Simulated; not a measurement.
# Er3In3Rh3, a composed functional: a self-consistent calculation at fixed positions

Program: an electronic-structure code (development build), plane waves with its own PAW datasets. The cell is strained, with displaced atoms. It was generated, and needn't be a real material.

## Input

Lengths are in Å, energies in eV and positions fractional. Keys for the starting density, mixing and convergence are left out.

```yaml
crystal:
  lattice:
    - [7.416989, 0.15245, 0.079926]
    - [-3.576469, 6.299885, -0.025136]
    - [0.041115, 0.008807, 3.890835]
  atoms:
    - { symbol: Er, position: [0.589109, 0.998744, 0.483115] }
    - { symbol: Er, position: [0.378175, 0.393638, 0.517266] }
    - { symbol: Er, position: [0.018221, 0.587638, 0.50521] }
    - { symbol: In, position: [0.28737, 0.010272, 0.997457] }
    - { symbol: In, position: [0.769927, 0.752974, 0.068529] }
    - { symbol: In, position: [0.984169, 0.254535, 0.05419] }
    - { symbol: Rh, position: [0.347366, 0.657211, 0.988865] }
    - { symbol: Rh, position: [0.661812, 0.334889, 0.027794] }
    - { symbol: Rh, position: [0.981006, 0.988373, 0.440654] }
kpoints:
  mp_grid: { grid: [3, 3, 5], shift: [0.0, 0.0, 0.0] }
magnetization:
  spin_polarized: false
scf:
  occupations: { method: fermi_dirac }
  lower_state_search: "off"
hamiltonian:
  pseudopotentials: { kind: paw }
  xc: { exchange: { b88: 0.35, rpw86: 0.65 }, correlation: pbesol }
basis:
  ecutwfc: 420
```

## Result

- Free energy: -72740.5384 eV per cell, -8082.2820 eV per atom (its zero depends on the PAW datasets)
- Energy extrapolated to zero smearing: -72739.7056 eV per cell
- Valence electrons: 156
- k-points at the start of the run: 23
- Spin: not polarised

Electrons near each atom are the smooth valence density's integral over a sphere (radii in Å: Er 1.40, In 1.40, Rh 1.40). The spheres may overlap, only waves up to 11 Å⁻¹ are summed, and the values aren't ionic charges.

| Atom | Electrons |
|---|---|
| Er 1 | 20.14 |
| Er 2 | 20.12 |
| Er 3 | 20.09 |
| In 4 | 11.69 |
| In 5 | 11.90 |
| In 6 | 11.80 |
| Rh 7 | 16.35 |
| Rh 8 | 16.34 |
| Rh 9 | 16.64 |

Long-wave Fourier components of the smooth valence density, as its integral over the cell times exp(-iG·r), in electrons:

| h k l | d, Å | Re | Im |
|---|---|---|---|
| 1 0 0 | 6.524 | -2.95 | -1.78 |
| 0 1 0 | 6.372 | -2.32 | -1.77 |
| 1 -1 0 | 6.295 | -4.44 | 4.43 |
| 0 0 1 | 3.890 | -10.4 | -12.3 |
| 1 1 0 | 3.753 | 1.92 | 21.3 |
| 2 -1 0 | 3.705 | 9.71 | -11.5 |
| 1 -2 0 | 3.622 | 8.16 | 10.0 |
| 1 0 1 | 3.372 | 0.79 | -2.88 |
| 1 -1 1 | 3.333 | -2.71 | -8.48 |
| 0 1 1 | 3.326 | -5.77 | -7.42 |
| 0 1 -1 | 3.314 | -4.47 | 6.49 |
| 1 0 -1 | 3.311 | -16.8 | 9.55 |
| 1 -1 -1 | 3.286 | -4.79 | -0.16 |
| 2 0 0 | 3.262 | 17.2 | 8.61 |

This state isn't known to be the ground state.
